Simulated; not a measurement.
# Li2GePd, HSE06: a self-consistent calculation at fixed positions

Program: an electronic-structure code (development build), plane waves with its own PAW datasets. The cell is a known structure type with other elements put in, at an estimated volume. It was generated, and needn't be a real material.

## Input

Lengths are in Å, energies in eV and positions fractional. Keys for the starting density, mixing and convergence are left out.

```yaml
crystal:
  lattice:
    - [0.0, 3.00526941, 3.00526941]
    - [3.00526941, 0.0, 3.00526941]
    - [3.00526941, 3.00526941, 0.0]
  atoms:
    - { symbol: Li, position: [0.5, 0.5, 0.5] }
    - { symbol: Ge, position: [0.0, 0.0, 0.0] }
    - { symbol: Pd, position: [0.75, 0.75, 0.75], spin: 1.0 }
    - { symbol: Li, position: [0.25, 0.25, 0.25] }
kpoints:
  mp_grid: { grid: [3, 3, 3], shift: [0, 0, 0] }
magnetization:
  spin_polarized: true
scf:
  occupations: { method: fermi_dirac, width: 0.0524 }
hamiltonian:
  pseudopotentials: { kind: paw }
  xc: hse06
basis:
  ecutwfc: 420
```

## Result

The hybrid ran on the mesh above. Its free energy and density were then corrected to a 5×5×5 mesh, by adding the change that a PBE run showed between the two meshes.

- Free energy: -11682.9589 eV per cell, -2920.7397 eV per atom (its zero depends on the PAW datasets)
- Valence electrons: 38
- k-points at the start of the run: 4
- Spin: collinear
- Total spin moment of the cell: about 0.3 μB

Electrons near each atom are the smooth valence density's integral over a sphere (radii in Å: Li 1.40, Ge 1.40, Pd 1.40). The spheres may overlap, only waves up to 11 Å⁻¹ are summed, and the values aren't ionic charges. The spin moments are the program's own, from other spheres that don't overlap.

| Atom | Electrons | Spin moment, μB |
|---|---|---|
| Li 1 | 3.00 | 0.02 |
| Ge 2 | 13.03 | 0.06 |
| Pd 3 | 17.50 | 0.06 |
| Li 4 | 3.04 | 0.02 |

Long-wave Fourier components of the smooth valence density, as the integral over the cell of the density times exp(-iG·r), in electrons:

| h k l | d, Å | Re | Im |
|---|---|---|---|
| 0 1 0 | 3.470 | 8.38 | 10.9 |
| 1 0 0 | 3.470 | 8.38 | 10.9 |
| 0 0 1 | 3.470 | 8.38 | 10.9 |
| 1 1 1 | 3.470 | 8.38 | -10.9 |
| 0 1 1 | 3.005 | -2.03 | 0.00 |
| 1 0 1 | 3.005 | -2.03 | 0.00 |
| 1 1 0 | 3.005 | -2.03 | 0.00 |
| 0 1 -1 | 2.125 | 18.7 | 0.00 |
| 1 0 -1 | 2.125 | 18.7 | 0.00 |
| 1 1 2 | 2.125 | 18.7 | 0.00 |
| 1 2 1 | 2.125 | 18.7 | 0.00 |
| 1 -1 0 | 2.125 | 18.7 | 0.00 |
| 2 1 1 | 2.125 | 18.7 | 0.00 |
| 0 1 2 | 1.812 | 5.29 | -4.86 |

This state isn't known to be the ground state. The atoms' spin moments are those before the correction to the finer mesh.
